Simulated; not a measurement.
# Pd2O2, LDA with spin-orbit coupling: a self-consistent calculation at fixed positions

Program: an electronic-structure code (development build), plane waves with its own PAW datasets. The cell is a known structure type with other elements put in, at an estimated volume. It was generated, and needn't be a real material.

## Input

Lengths are in Å, energies in eV and positions fractional. Keys for the starting density, mixing and convergence are left out.

```yaml
crystal:
  lattice:
    - [2.263665, 4.52733, 2.263665]
    - [2.263665, 0.0, 2.263665]
    - [-2.263665, 0.0, 2.263665]
  atoms:
    - { symbol: Pd, position: [0.0, 0.0, 0.0], spin: 1, spin_axis: [-0.70711, 0.0, 0.70711] }
    - { symbol: Pd, position: [0.5, 0.0, 0.5], spin: 1, spin_axis: [-0.70711, 0.0, 0.70711] }
    - { symbol: O, position: [0.0, 0.5, 0.5] }
    - { symbol: O, position: [0.5, 0.5, 0.0] }
kpoints:
  mp_grid: { grid: [4, 7, 6], shift: [0.0, 0.5, 0.0] }
magnetization:
  noncollinear: true
  spin_orbit: true
scf:
  occupations: { method: fermi_dirac }
hamiltonian:
  pseudopotentials: { kind: paw_fr }
  xc: lda
basis:
  ecutwfc: 420
```

## Result

- Free energy: -14798.5443 eV per cell, -3699.6361 eV per atom (its zero depends on the PAW datasets)
- Energy extrapolated to zero smearing: -14798.5033 eV per cell
- Valence electrons: 48
- k-points at the start of the run: 60
- Spin: spinor wavefunctions, with every site's spin moment under 0.01 μB

Electrons near each atom are the smooth valence density's integral over a sphere (radii in Å: Pd 1.40, O 0.95). The spheres may overlap, only waves up to 11 Å⁻¹ are summed, and the values aren't ionic charges.

| Atom | Electrons |
|---|---|
| Pd 1 | 17.13 |
| Pd 2 | 17.13 |
| O 3 | 5.49 |
| O 4 | 5.49 |

Long-wave Fourier components of the smooth valence density, as the integral over the cell of the density times exp(-iG·r), in electrons:

| h k l | d, Å | Re | Im |
|---|---|---|---|
| 0 1 0 | 2.614 | 12.7 | 0.00 |
| 1 0 1 | 2.614 | 12.7 | 0.00 |
| 1 0 -1 | 2.614 | 12.7 | 0.00 |
| 2 1 0 | 2.614 | 12.7 | 0.00 |
| 1 1 1 | 2.264 | 24.4 | 0.00 |
| 1 1 -1 | 2.264 | 24.4 | 0.00 |
| 2 0 0 | 2.264 | 24.4 | 0.00 |
| 3 1 1 | 1.601 | 13.9 | 0.00 |
| 3 1 -1 | 1.601 | 13.9 | 0.00 |
| 0 0 2 | 1.601 | 13.9 | 0.00 |
| 1 -1 -1 | 1.601 | 13.9 | 0.00 |
| 2 2 0 | 1.601 | 13.9 | 0.00 |
| 1 -1 1 | 1.601 | 13.9 | 0.00 |
| 0 1 2 | 1.365 | 3.70 | 0.00 |

This state isn't known to be the ground state.
